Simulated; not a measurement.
# Te4Th2I4, PBE: a self-consistent calculation at fixed positions

Program: an electronic-structure code (development build), plane waves with its own PAW datasets. The cell is strained, with displaced atoms. It was generated, and needn't be a real material.

## Input

Lengths are in Å, energies in eV and positions fractional. Keys for the starting density, mixing and convergence are left out.

```yaml
crystal:
  lattice:
    - [7.726918, 0.001115, -0.000395]
    - [3.862413, -7.246036, 0.000852]
    - [2.83459, 0.001463, -7.280672]
  atoms:
    - { symbol: Te, position: [0.137939, 0.988436, 0.658781] }
    - { symbol: Te, position: [0.863412, 0.997218, 0.353917] }
    - { symbol: Th, position: [0.161289, 0.702447, 0.982938] }
    - { symbol: Th, position: [0.841141, 0.29392, 0.002553] }
    - { symbol: Te, position: [0.641792, 0.004879, 0.139763] }
    - { symbol: Te, position: [0.355717, 0.006886, 0.867738] }
    - { symbol: I, position: [0.442814, 0.586997, 0.246293] }
    - { symbol: I, position: [0.973347, 0.585901, 0.75173] }
    - { symbol: I, position: [0.563951, 0.421106, 0.757852] }
    - { symbol: I, position: [0.021743, 0.413097, 0.255278] }
kpoints:
  mp_grid: { grid: [3, 3, 3], shift: [0.0, 0.0, 0.5] }
magnetization:
  spin_polarized: false
scf:
  occupations: { method: fermi_dirac }
  lower_state_search: "off"
hamiltonian:
  pseudopotentials: { kind: paw }
  xc: pbe
basis:
  ecutwfc: 420
```

## Result

- Free energy: -84448.4862 eV per cell, -8444.8486 eV per atom (its zero depends on the PAW datasets)
- Energy extrapolated to zero smearing: -84448.4803 eV per cell
- Valence electrons: 156
- k-points at the start of the run: 14
- Spin: not polarised

Electrons near each atom are the smooth valence density's integral over a sphere (radii in Å: Te 1.40, Th 1.40, I 1.40). The spheres may overlap, only waves up to 11 Å⁻¹ are summed, and the values aren't ionic charges.

| Atom | Electrons |
|---|---|
| Te 1 | 14.10 |
| Te 2 | 14.06 |
| Th 3 | 8.47 |
| Th 4 | 8.47 |
| Te 5 | 14.08 |
| Te 6 | 14.06 |
| I 7 | 15.14 |
| I 8 | 15.14 |
| I 9 | 15.18 |
| I 10 | 15.11 |

Long-wave Fourier components of the smooth valence density, as its integral over the cell times exp(-iG·r), in electrons:

| h k l | d, Å | Re | Im |
|---|---|---|---|
| 0 0 1 | 7.280 | 22.1 | 1.00 |
| 0 1 0 | 7.247 | -0.77 | 0.77 |
| 1 0 0 | 6.449 | 12.2 | 0.76 |
| 1 1 0 | 6.448 | 14.9 | -0.58 |
| 1 0 1 | 5.866 | 5.19 | 0.44 |
| 1 1 1 | 5.864 | 7.38 | 0.45 |
| 0 1 -1 | 5.137 | -0.76 | -0.80 |
| 0 1 1 | 5.135 | -4.75 | -1.60 |
| 1 1 -1 | 4.197 | -23.6 | -1.90 |
| 1 0 -1 | 4.197 | -28.9 | -1.84 |
| 1 -1 0 | 4.012 | -14.7 | -1.28 |
| 1 2 0 | 4.011 | -14.1 | 3.89 |
| 1 -1 1 | 3.860 | 35.1 | -1.08 |
| 1 2 1 | 3.858 | 31.2 | -1.99 |

This state isn't known to be the ground state.
